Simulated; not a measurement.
# PtNiF6, PBE +U: a self-consistent calculation at fixed positions

Program: an electronic-structure code (development build), plane waves with its own PAW datasets. The cell is a known structure type with other elements put in, at an estimated volume. It was generated, and needn't be a real material.

## Input

Lengths are in Å, energies in eV and positions fractional. Keys for the starting density, mixing and convergence are left out.

```yaml
crystal:
  lattice:
    - [4.969412, 0.0, 0.0]
    - [-2.484706, 4.303641, 0.0]
    - [0.0, -2.869091, 4.707033]
  atoms:
    - { symbol: Pt, position: [0.0, 0.0, 0.0] }
    - { symbol: Ni, position: [0.5, 0.0, 0.5] }
    - { symbol: F, position: [0.2743, 0.1651, 0.7361] }
    - { symbol: F, position: [0.571, 0.8453, 0.7361] }
    - { symbol: F, position: [0.8908, 0.4618, 0.7361] }
    - { symbol: F, position: [0.7257, 0.8349, 0.2639] }
    - { symbol: F, position: [0.429, 0.1547, 0.2639] }
    - { symbol: F, position: [0.1092, 0.5382, 0.2639] }
kpoints:
  mp_grid: { grid: [5, 5, 4], shift: [0.0, 0.0, 0.0] }
magnetization:
  spin_polarized: false
scf:
  occupations: { method: fermi_dirac }
  lower_state_search: "off"
hamiltonian:
  pseudopotentials: { kind: paw }
  xc: pbe
  hubbard:
    projectors: all-electron-ortho-atomic
    sites: [{ species: Ni, l: d, u: 7.38, j: 0.56 }]
basis:
  ecutwfc: 420
```

## Result

- Free energy: -23203.2912 eV per cell, -2900.4114 eV per atom (its zero depends on the PAW datasets)
- Energy extrapolated to zero smearing: -23203.2009 eV per cell
- Valence electrons: 78
- k-points at the start of the run: 51
- Spin: not polarised

Electrons near each atom are the smooth valence density's integral over a sphere (radii in Å: Pt 1.40, Ni 1.38, F 0.96). The spheres may overlap, only waves up to 11 Å⁻¹ are summed, and the values aren't ionic charges.

| Atom | Electrons |
|---|---|
| Pt 1 | 16.53 |
| Ni 2 | 18.43 |
| F 3 | 6.64 |
| F 4 | 6.64 |
| F 5 | 6.64 |
| F 6 | 6.64 |
| F 7 | 6.64 |
| F 8 | 6.64 |

Eigenvalues of the Hubbard occupation matrices (for one spin):

- Ni 2 3d: 0.52 0.58 1.00 1.00 1.00

Long-wave Fourier components of the smooth valence density, as its integral over the cell times exp(-iG·r), in electrons:

| h k l | d, Å | Re | Im |
|---|---|---|---|
| 0 0 1 | 4.707 | -4.78 | 0.00 |
| 0 1 -1 | 4.117 | -5.23 | 0.00 |
| 1 0 0 | 4.117 | -5.23 | 0.00 |
| 1 -1 0 | 4.117 | -5.23 | 0.00 |
| 0 1 0 | 3.675 | 27.9 | 0.00 |
| 1 0 -1 | 3.675 | 27.9 | 0.00 |
| 1 -1 1 | 3.675 | 27.9 | 0.00 |
| 0 1 -2 | 2.729 | 21.9 | 0.00 |
| 1 0 1 | 2.729 | 21.9 | 0.00 |
| 1 -1 -1 | 2.729 | 21.9 | 0.00 |
| 1 1 -1 | 2.485 | 6.96 | 0.00 |
| 1 -2 1 | 2.485 | 6.97 | 0.00 |
| 2 -1 0 | 2.485 | 6.96 | 0.00 |
| 0 1 1 | 2.361 | -1.04 | 0.00 |

This state isn't known to be the ground state.
